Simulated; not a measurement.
# As2Se4Ho2, r2SCAN: a self-consistent calculation at fixed positions

Program: an electronic-structure code (development build), plane waves with its own PAW datasets. The cell is a known structure type with other elements put in, then strained and with its atoms displaced. It was generated, and needn't be a real material.

## Input

Lengths are in Å, energies in eV and positions fractional. Keys for the starting density, mixing and convergence are left out.

```yaml
crystal:
  lattice:
    - [0.012509, 5.953593, -0.008216]
    - [6.56898, -2.962929, 0.004599]
    - [2.333053, 0.012493, -5.559253]
  atoms:
    - { symbol: As, position: [0.555785, 0.563919, 0.665238] }
    - { symbol: As, position: [0.005211, 0.562984, 0.165825] }
    - { symbol: Se, position: [0.528332, 0.483625, 0.249837] }
    - { symbol: Se, position: [0.956989, 0.479878, 0.768266] }
    - { symbol: Se, position: [0.751434, 0.976446, 0.501964] }
    - { symbol: Se, position: [0.226635, 0.978476, 0.010298] }
    - { symbol: Ho, position: [0.748907, 0.998276, 0.002791] }
    - { symbol: Ho, position: [0.257955, 0.995815, 0.49668] }
kpoints:
  mp_grid: { grid: [4, 3, 3], shift: [0.5, 0.0, 0.5] }
magnetization:
  spin_polarized: false
scf:
  occupations: { method: fermi_dirac }
  lower_state_search: standard
hamiltonian:
  pseudopotentials: { kind: paw }
  xc: r2scan
basis:
  ecutwfc: 500
```

## Result

- Free energy: -54304.9794 eV per cell, -6788.1224 eV per atom (its zero depends on the PAW datasets)
- Energy extrapolated to zero smearing: -54304.5449 eV per cell
- Valence electrons: 136
- k-points at the start of the run: 18
- Spin: not polarised

Electrons near each atom are the smooth valence density's integral over a sphere (radii in Å: As 1.40, Se 1.40, Ho 1.40). The spheres may overlap, only waves up to 11 Å⁻¹ are summed, and the values aren't ionic charges.

| Atom | Electrons |
|---|---|
| As 1 | 13.76 |
| As 2 | 13.78 |
| Se 3 | 14.94 |
| Se 4 | 14.95 |
| Se 5 | 15.14 |
| Se 6 | 15.13 |
| Ho 7 | 18.86 |
| Ho 8 | 18.86 |

Long-wave Fourier components of the smooth valence density, as its integral over the cell times exp(-iG·r), in electrons:

| h k l | d, Å | Re | Im |
|---|---|---|---|
| 0 1 0 | 6.063 | 11.8 | 11.7 |
| 0 0 1 | 5.559 | 1.57 | -1.55 |
| 1 0 0 | 5.350 | 1.66 | 10.3 |
| 1 -1 0 | 5.338 | 1.53 | -9.86 |
| 0 1 1 | 5.227 | -1.19 | -1.95 |
| 1 0 1 | 4.239 | 9.50 | 10.0 |
| 1 -1 -1 | 4.221 | -6.65 | 9.33 |
| 1 -1 1 | 3.563 | -19.1 | -1.33 |
| 1 0 -1 | 3.559 | 20.0 | -0.45 |
| 0 1 -1 | 3.481 | -1.64 | 0.47 |
| 1 1 1 | 3.392 | 7.75 | 4.46 |
| 1 -2 -1 | 3.376 | -6.76 | 4.95 |
| 1 1 0 | 3.349 | 0.00 | -7.79 |
| 1 -2 0 | 3.340 | -0.25 | 6.74 |

This state isn't known to be the ground state.
